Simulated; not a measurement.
# O2LiTi, PBE0: a self-consistent calculation at fixed positions

Program: an electronic-structure code (development build), plane waves with its own PAW datasets. The cell is a known structure type with other elements put in, at an estimated volume. It was generated, and needn't be a real material.

## Input

Lengths are in Å, energies in eV and positions fractional. Keys for the starting density, mixing and convergence are left out.

```yaml
crystal:
  lattice:
    - [2.936678, 0.0, 0.0]
    - [-1.468339, 2.543238, 0.0]
    - [0.0, -1.695489, 4.869531]
  atoms:
    - { symbol: O, position: [0.2416, 0.4832, 0.7248], spin: 0.0 }
    - { symbol: O, position: [0.7584, 0.5168, 0.2752], spin: 0.0 }
    - { symbol: Li, position: [0.0, 0.0, 0.0], spin: 0.0 }
    - { symbol: Ti, position: [0.5, 0.0, 0.5], spin: 1.0 }
kpoints:
  mp_grid: { grid: [7, 7, 4], shift: [0, 0, 0] }
magnetization:
  spin_polarized: true
scf:
  occupations: { method: cold, width: 0.0647 }
hamiltonian:
  pseudopotentials: { kind: paw }
  xc: pbe0
basis:
  ecutwfc: 420
```

## Result

- Free energy: -3844.4390 eV per cell, -961.1097 eV per atom (its zero depends on the PAW datasets)
- Energy extrapolated to zero smearing: -3844.4390 eV per cell
- Valence electrons: 27
- k-points at the start of the run: 60
- Spin: collinear
- Total spin moment of the cell: about 1.0 μB

Electrons near each atom are the smooth valence density's integral over a sphere (radii in Å: O 0.95, Li 1.40, Ti 1.40). The spheres may overlap, only waves up to 11 Å⁻¹ are summed, and the values aren't ionic charges. The spin moments are the program's own, from other spheres that don't overlap.

| Atom | Electrons | Spin moment, μB |
|---|---|---|
| O 1 | 5.83 | 0.03 |
| O 2 | 5.83 | 0.03 |
| Li 3 | 3.21 | 0.00 |
| Ti 4 | 11.81 | 0.66 |

Long-wave Fourier components of the smooth valence density, as its integral over the cell times exp(-iG·r), in electrons:

| h k l | d, Å | Re | Im |
|---|---|---|---|
| 0 0 1 | 4.870 | -8.90 | 0.00 |
| 1 0 0 | 2.506 | -4.09 | 0.00 |
| 1 -1 0 | 2.506 | -4.09 | 0.00 |
| 0 1 -1 | 2.506 | -4.02 | 0.00 |
| 0 0 2 | 2.435 | 0.42 | 0.00 |
| 0 1 0 | 2.402 | -0.06 | 0.00 |
| 1 0 -1 | 2.402 | 0.07 | 0.00 |
| 1 -1 1 | 2.402 | 0.07 | 0.00 |
| 0 1 -2 | 2.087 | 13.0 | 0.00 |
| 1 0 1 | 2.087 | 13.0 | 0.00 |
| 1 -1 -1 | 2.087 | 13.0 | 0.00 |
| 0 1 1 | 1.918 | -1.49 | 0.00 |
| 1 0 -2 | 1.918 | -1.69 | 0.00 |
| 1 -1 2 | 1.918 | -1.69 | 0.00 |

This state isn't known to be the ground state. A hybrid can settle in a wrong state on a partly filled d or f shell, so these values are doubtful.
